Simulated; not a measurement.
# Ni2O2, r2SCAN: a self-consistent calculation at fixed positions

Program: an electronic-structure code (development build), plane waves with its own PAW datasets. The cell is a known structure type with other elements put in, at an estimated volume. It was generated, and needn't be a real material.

## Input

Lengths are in Å, energies in eV and positions fractional. Keys for the starting density, mixing and convergence are left out.

```yaml
crystal:
  lattice:
    - [4.25948395, 2.12974197, 2.12974197]
    - [2.12974197, 4.25948395, 2.12974197]
    - [2.12974197, 2.12974197, 4.25948395]
  atoms:
    - { symbol: Ni, position: [0.0, 0.0, 0.0], spin: 2.0 }
    - { symbol: Ni, position: [0.5, 0.5, 0.5], spin: -2.0 }
    - { symbol: O, position: [0.25, 0.25, 0.25] }
    - { symbol: O, position: [0.75, 0.75, 0.75] }
kpoints:
  mp_grid: { grid: [7, 7, 7], shift: [0.5, 0.5, 0.5] }
magnetization:
  spin_polarized: true
scf:
  occupations: { method: gaussian, width: 0.031 }
hamiltonian:
  pseudopotentials: { kind: paw }
  xc: r2scan
basis:
  ecutwfc: 500
```

## Result

- Free energy: -12827.1059 eV per cell, -3206.7765 eV per atom (its zero depends on the PAW datasets)
- Energy extrapolated to zero smearing: -12827.1059 eV per cell
- Valence electrons: 48
- k-points at the start of the run: 44
- Spin: collinear
- Total spin moment of the cell: about 0.0 μB

Electrons near each atom are the smooth valence density's integral over a sphere (radii in Å: Ni 1.38, O 0.95). The spheres may overlap, only waves up to 11 Å⁻¹ are summed, and the values aren't ionic charges. The spin moments are the program's own, from other spheres that don't overlap.

| Atom | Electrons | Spin moment, μB |
|---|---|---|
| Ni 1 | 17.37 | 1.60 |
| Ni 2 | 17.37 | -1.60 |
| O 3 | 5.69 | 0.00 |
| O 4 | 5.69 | 0.00 |

Long-wave Fourier components of the smooth valence density, as its integral over the cell times exp(-iG·r), in electrons:

| h k l | d, Å | Re | Im |
|---|---|---|---|
| 0 1 1 | 2.459 | 16.6 | 0.00 |
| 1 0 1 | 2.459 | 16.6 | 0.00 |
| 1 1 0 | 2.459 | 16.6 | 0.00 |
| 2 2 2 | 2.459 | 16.6 | 0.00 |
| 1 1 2 | 2.130 | 28.6 | 0.00 |
| 2 1 1 | 2.130 | 28.6 | 0.00 |
| 1 2 1 | 2.130 | 28.6 | 0.00 |
| 0 1 -1 | 1.506 | 19.5 | 0.00 |
| 1 0 -1 | 1.506 | 19.5 | 0.00 |
| 1 -1 0 | 1.506 | 19.5 | 0.00 |
| 3 2 3 | 1.506 | 19.5 | 0.00 |
| 2 3 3 | 1.506 | 19.5 | 0.00 |
| 3 3 2 | 1.506 | 19.5 | 0.00 |
| 0 0 2 | 1.284 | 10.3 | 0.00 |

This state isn't known to be the ground state.
